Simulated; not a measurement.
# Ge2Pd2Zr, PBE: a self-consistent calculation at fixed positions

Program: an electronic-structure code (development build), plane waves with its own PAW datasets. The cell is a known structure type with other elements put in, then strained and with its atoms displaced. It was generated, and needn't be a real material.

## Input

Lengths are in Å, energies in eV and positions fractional. Keys for the starting density, mixing and convergence are left out.

```yaml
crystal:
  lattice:
    - [-0.045384, 4.074548, -0.002952]
    - [4.049391, -0.045384, 0.005088]
    - [1.99607, 2.018024, -4.709723]
  atoms:
    - { symbol: Ge, position: [0.337578, 0.378827, 0.208606] }
    - { symbol: Ge, position: [0.606848, 0.608318, 0.767506] }
    - { symbol: Pd, position: [0.797709, 0.286079, 0.471221] }
    - { symbol: Pd, position: [0.213831, 0.747259, 0.495629] }
    - { symbol: Zr, position: [0.006014, 0.992322, 0.99287] }
kpoints:
  mp_grid: { grid: [5, 5, 4], shift: [0.5, 0.5, 0.0] }
magnetization:
  spin_polarized: false
scf:
  occupations: { method: fermi_dirac }
  lower_state_search: "off"
hamiltonian:
  pseudopotentials: { kind: paw }
  xc: pbe
basis:
  ecutwfc: 420
```

## Result

- Free energy: -26719.9885 eV per cell, -5343.9977 eV per atom (its zero depends on the PAW datasets)
- Energy extrapolated to zero smearing: -26719.9530 eV per cell
- Valence electrons: 76
- k-points at the start of the run: 51
- Spin: not polarised

Electrons near each atom are the smooth valence density's integral over a sphere (radii in Å: Ge 1.40, Pd 1.40, Zr 1.40). The spheres may overlap, only waves up to 11 Å⁻¹ are summed, and the values aren't ionic charges.

| Atom | Electrons |
|---|---|
| Ge 1 | 14.11 |
| Ge 2 | 13.79 |
| Pd 3 | 17.95 |
| Pd 4 | 17.75 |
| Zr 5 | 9.94 |

Long-wave Fourier components of the smooth valence density, as its integral over the cell times exp(-iG·r), in electrons:

| h k l | d, Å | Re | Im |
|---|---|---|---|
| 0 0 1 | 4.711 | -16.6 | -2.39 |
| 1 0 1 | 3.741 | -15.7 | -4.90 |
| 1 0 0 | 3.737 | 0.26 | -3.05 |
| 0 1 0 | 3.723 | -12.2 | 0.05 |
| 0 1 1 | 3.716 | -8.42 | -1.28 |
| 1 -1 0 | 2.904 | 1.88 | 0.49 |
| 1 1 1 | 2.840 | 1.92 | 6.39 |
| 1 0 2 | 2.489 | 12.3 | 2.49 |
| 1 0 -1 | 2.486 | 8.50 | 1.60 |
| 0 1 -1 | 2.485 | 17.1 | -1.09 |
| 0 1 2 | 2.478 | 12.8 | 2.16 |
| 1 -1 1 | 2.475 | 28.8 | 4.23 |
| 1 -1 -1 | 2.469 | 24.5 | -1.23 |
| 1 1 0 | 2.433 | 22.0 | -2.47 |

This state isn't known to be the ground state.
